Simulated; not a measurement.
# Si2Ir2Y, a composed functional: a self-consistent calculation at fixed positions

Program: an electronic-structure code (development build), plane waves with its own PAW datasets. The cell is a known structure type with other elements put in, then strained and with its atoms displaced. It was generated, and needn't be a real material.

## Input

Lengths are in Å, energies in eV and positions fractional. Keys for the starting density, mixing and convergence are left out.

```yaml
crystal:
  lattice:
    - [-0.024909, 4.10922, 0.00751]
    - [4.057206, -0.024909, 0.046996]
    - [1.957969, 2.032859, -5.05065]
  atoms:
    - { symbol: Si, position: [0.365763, 0.371237, 0.248835] }
    - { symbol: Si, position: [0.602103, 0.630317, 0.759116] }
    - { symbol: Ir, position: [0.746015, 0.258675, 0.498538] }
    - { symbol: Ir, position: [0.254615, 0.758088, 0.497021] }
    - { symbol: "Y", position: [0.006262, 0.002203, 0.992972] }
kpoints:
  mp_grid: { grid: [5, 5, 4], shift: [0.5, 0.0, 0.0] }
magnetization:
  spin_polarized: false
scf:
  occupations: { method: fermi_dirac }
  lower_state_search: "off"
hamiltonian:
  pseudopotentials: { kind: paw }
  xc: { exchange: r2scan, correlation: pbe }
basis:
  ecutwfc: 500
```

## Result

- Free energy: -29036.4293 eV per cell, -5807.2859 eV per atom (its zero depends on the PAW datasets)
- Energy extrapolated to zero smearing: -29036.4008 eV per cell
- Valence electrons: 53
- k-points at the start of the run: 51
- Spin: not polarised

Electrons near each atom are the smooth valence density's integral over a sphere (radii in Å: Si 1.40, Ir 1.40, Y 1.40). The spheres may overlap, only waves up to 11 Å⁻¹ are summed, and the values aren't ionic charges.

| Atom | Electrons |
|---|---|
| Si 1 | 4.03 |
| Si 2 | 3.95 |
| Ir 3 | 16.26 |
| Ir 4 | 16.27 |
| Y 5 | 8.80 |

Long-wave Fourier components of the smooth valence density, as its integral over the cell times exp(-iG·r), in electrons:

| h k l | d, Å | Re | Im |
|---|---|---|---|
| 0 0 1 | 5.077 | -19.7 | -0.04 |
| 1 0 0 | 3.814 | 3.27 | -0.54 |
| 1 0 1 | 3.804 | 4.61 | -0.16 |
| 0 1 0 | 3.797 | 4.06 | -0.07 |
| 0 1 1 | 3.737 | 4.01 | 0.27 |
| 1 -1 0 | 2.905 | -12.4 | -0.89 |
| 1 1 1 | 2.869 | -12.3 | 0.90 |
| 0 1 -1 | 2.629 | 5.30 | -0.23 |
| 1 0 -1 | 2.617 | 5.78 | -0.27 |
| 1 0 2 | 2.607 | 4.96 | 0.25 |
| 0 1 2 | 2.570 | 4.82 | 0.28 |
| 0 0 2 | 2.538 | 19.3 | 0.89 |
| 1 -1 1 | 2.536 | 20.6 | 1.13 |
| 1 1 0 | 2.518 | 20.4 | -1.12 |

This state isn't known to be the ground state.
